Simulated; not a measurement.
# Ir2Gd4, r2SCAN: a self-consistent calculation at fixed positions

Program: an electronic-structure code (development build), plane waves with its own PAW datasets. The cell is a known structure type with other elements put in, then strained and with its atoms displaced. It was generated, and needn't be a real material.

## Input

Lengths are in Å, energies in eV and positions fractional. Keys for the starting density, mixing and convergence are left out.

```yaml
crystal:
  lattice:
    - [6.125687, 0.018717, 0.010399]
    - [0.018717, 6.088472, 0.013059]
    - [0.007271, 0.009132, 4.264795]
  atoms:
    - { symbol: Ir, position: [0.00086, 0.978195, 0.010903] }
    - { symbol: Ir, position: [0.518364, 0.513099, 0.478502] }
    - { symbol: Gd, position: [0.318473, 0.292017, 0.973725] }
    - { symbol: Gd, position: [0.196355, 0.809107, 0.51315] }
    - { symbol: Gd, position: [0.690436, 0.685158, 0.975091] }
    - { symbol: Gd, position: [0.82202, 0.18359, 0.497219] }
kpoints:
  mp_grid: { grid: [3, 3, 4], shift: [0.5, 0.0, 0.5] }
magnetization:
  spin_polarized: false
scf:
  occupations: { method: fermi_dirac }
  lower_state_search: standard
hamiltonian:
  pseudopotentials: { kind: paw }
  xc: r2scan
basis:
  ecutwfc: 500
```

## Result

- Free energy: -61252.9312 eV per cell, -10208.8219 eV per atom (its zero depends on the PAW datasets)
- Energy extrapolated to zero smearing: -61252.6617 eV per cell
- Valence electrons: 106
- k-points at the start of the run: 18
- Spin: not polarised

Electrons near each atom are the smooth valence density's integral over a sphere (radii in Å: Ir 1.40, Gd 1.40). The spheres may overlap, only waves up to 11 Å⁻¹ are summed, and the values aren't ionic charges.

| Atom | Electrons |
|---|---|
| Ir 1 | 16.38 |
| Ir 2 | 16.34 |
| Gd 3 | 15.96 |
| Gd 4 | 16.09 |
| Gd 5 | 16.15 |
| Gd 6 | 16.03 |

Long-wave Fourier components of the smooth valence density, as its integral over the cell times exp(-iG·r), in electrons:

| h k l | d, Å | Re | Im |
|---|---|---|---|
| 1 0 0 | 6.126 | -0.13 | 1.30 |
| 0 1 0 | 6.088 | 1.62 | 2.83 |
| 1 1 0 | 4.332 | 33.1 | -2.67 |
| 1 -1 0 | 4.305 | 34.0 | -3.44 |
| 0 0 1 | 4.265 | -0.21 | 2.47 |
| 1 0 1 | 3.506 | 5.99 | -1.12 |
| 0 1 1 | 3.500 | 5.34 | -0.28 |
| 1 0 -1 | 3.494 | 3.32 | -0.11 |
| 0 1 -1 | 3.486 | 6.66 | 0.13 |
| 2 0 0 | 3.063 | -9.65 | 0.12 |
| 1 1 1 | 3.047 | -36.8 | -0.47 |
| 0 2 0 | 3.044 | -11.7 | -2.00 |
| 1 -1 -1 | 3.031 | 34.8 | -5.21 |
| 1 1 -1 | 3.031 | -36.4 | 7.15 |

This state isn't known to be the ground state.
